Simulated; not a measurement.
# Ca5Au5Bi5, a composed functional: a self-consistent calculation at fixed positions

Program: an electronic-structure code (development build), plane waves with its own PAW datasets. The cell is a slab in vacuum. It was generated, and needn't be a real material.

## Input

Lengths are in Å, energies in eV and positions fractional. Keys for the starting density, mixing and convergence are left out.

```yaml
crystal:
  lattice:
    - [4.914434, 0.0, 0.0]
    - [2.471275, 4.400244, 0.0]
    - [0.0, 0.0, 34.38750365]
  atoms:
    - { symbol: Ca, position: [0.094828, 0.118078, 0.24718282] }
    - { symbol: Ca, position: [0.412166, 0.503148, 0.35488307] }
    - { symbol: Ca, position: [0.779105, 0.821353, 0.47168666] }
    - { symbol: Ca, position: [0.106814, 0.252963, 0.59056518] }
    - { symbol: Ca, position: [0.495672, 0.543483, 0.70913687] }
    - { symbol: Au, position: [0.351486, 0.431447, 0.28103198] }
    - { symbol: Au, position: [0.790884, 0.857365, 0.38577886] }
    - { symbol: Au, position: [0.226935, 0.070901, 0.5136363] }
    - { symbol: Au, position: [0.495695, 0.476941, 0.62132345] }
    - { symbol: Au, position: [0.848807, 0.849327, 0.72900499] }
    - { symbol: Bi, position: [0.704287, 0.757213, 0.30927375] }
    - { symbol: Bi, position: [0.122239, 0.176279, 0.41708065] }
    - { symbol: Bi, position: [0.464744, 0.490587, 0.53908374] }
    - { symbol: Bi, position: [0.85041, 0.861255, 0.63280857] }
    - { symbol: Bi, position: [0.11101, 0.244569, 0.75281718] }
kpoints:
  mp_grid: { grid: [4, 4, 1], shift: [0.0, 0.0, 0.0] }
magnetization:
  spin_polarized: false
scf:
  occupations: { method: cold, width: 0.2096 }
  lower_state_search: "off"
hamiltonian:
  pseudopotentials: { kind: paw }
  xc:
    exchange: { pbe: { weight: 1.0, kappa: 1.234, mu: 0.2675 } }
    correlation: { pbe: { weight: 1.0, beta: 0.0722 } }
efield:
  axis: 3
  dipole_correction: true
basis:
  ecutwfc: 420
```

## Result

- Free energy: -137795.1609 eV per cell, -9186.3441 eV per atom (its zero depends on the PAW datasets)
- Energy extrapolated to zero smearing: -137795.1542 eV per cell
- Valence electrons: 220
- k-points at the start of the run: 10
- Spin: not polarised

Electrons near each atom are the smooth valence density's integral over a sphere (radii in Å: Ca 1.40, Au 1.40, Bi 1.40). The spheres may overlap, only waves up to 11 Å⁻¹ are summed, and the values aren't ionic charges.

| Atom | Electrons |
|---|---|
| Ca 1 | 8.38 |
| Ca 2 | 8.62 |
| Ca 3 | 8.42 |
| Ca 4 | 8.61 |
| Ca 5 | 8.50 |
| Au 6 | 17.91 |
| Au 7 | 17.90 |
| Au 8 | 17.90 |
| Au 9 | 17.98 |
| Au 10 | 17.84 |
| Bi 11 | 12.96 |
| Bi 12 | 12.85 |
| Bi 13 | 12.93 |
| Bi 14 | 12.92 |
| Bi 15 | 12.86 |

Long-wave Fourier components of the smooth valence density, as the integral over the cell of the density times exp(-iG·r), in electrons:

| h k l | d, Å | Re | Im |
|---|---|---|---|
| 0 0 1 | 34.388 | -122 | 6.13 |
| 0 0 2 | 17.194 | -27.5 | -0.57 |
| 0 0 3 | 11.463 | 42.4 | 0.83 |
| 0 0 4 | 8.597 | 19.0 | -14.9 |
| 0 0 5 | 6.878 | -12.8 | 17.2 |
| 0 0 6 | 5.731 | -31.4 | 1.65 |
| 0 0 7 | 4.912 | 8.60 | -8.63 |
| 0 1 0 | 4.400 | -0.96 | 3.47 |
| 0 1 1 | 4.365 | -3.54 | -2.68 |
| 0 1 -1 | 4.365 | -3.68 | -2.86 |
| 0 0 8 | 4.298 | 54.1 | -15.2 |
| 1 1 0 | 4.297 | -8.45 | 14.9 |
| 1 0 0 | 4.285 | -0.97 | -3.67 |
| 1 1 1 | 4.263 | 4.40 | 8.98 |

This state isn't known to be the ground state.
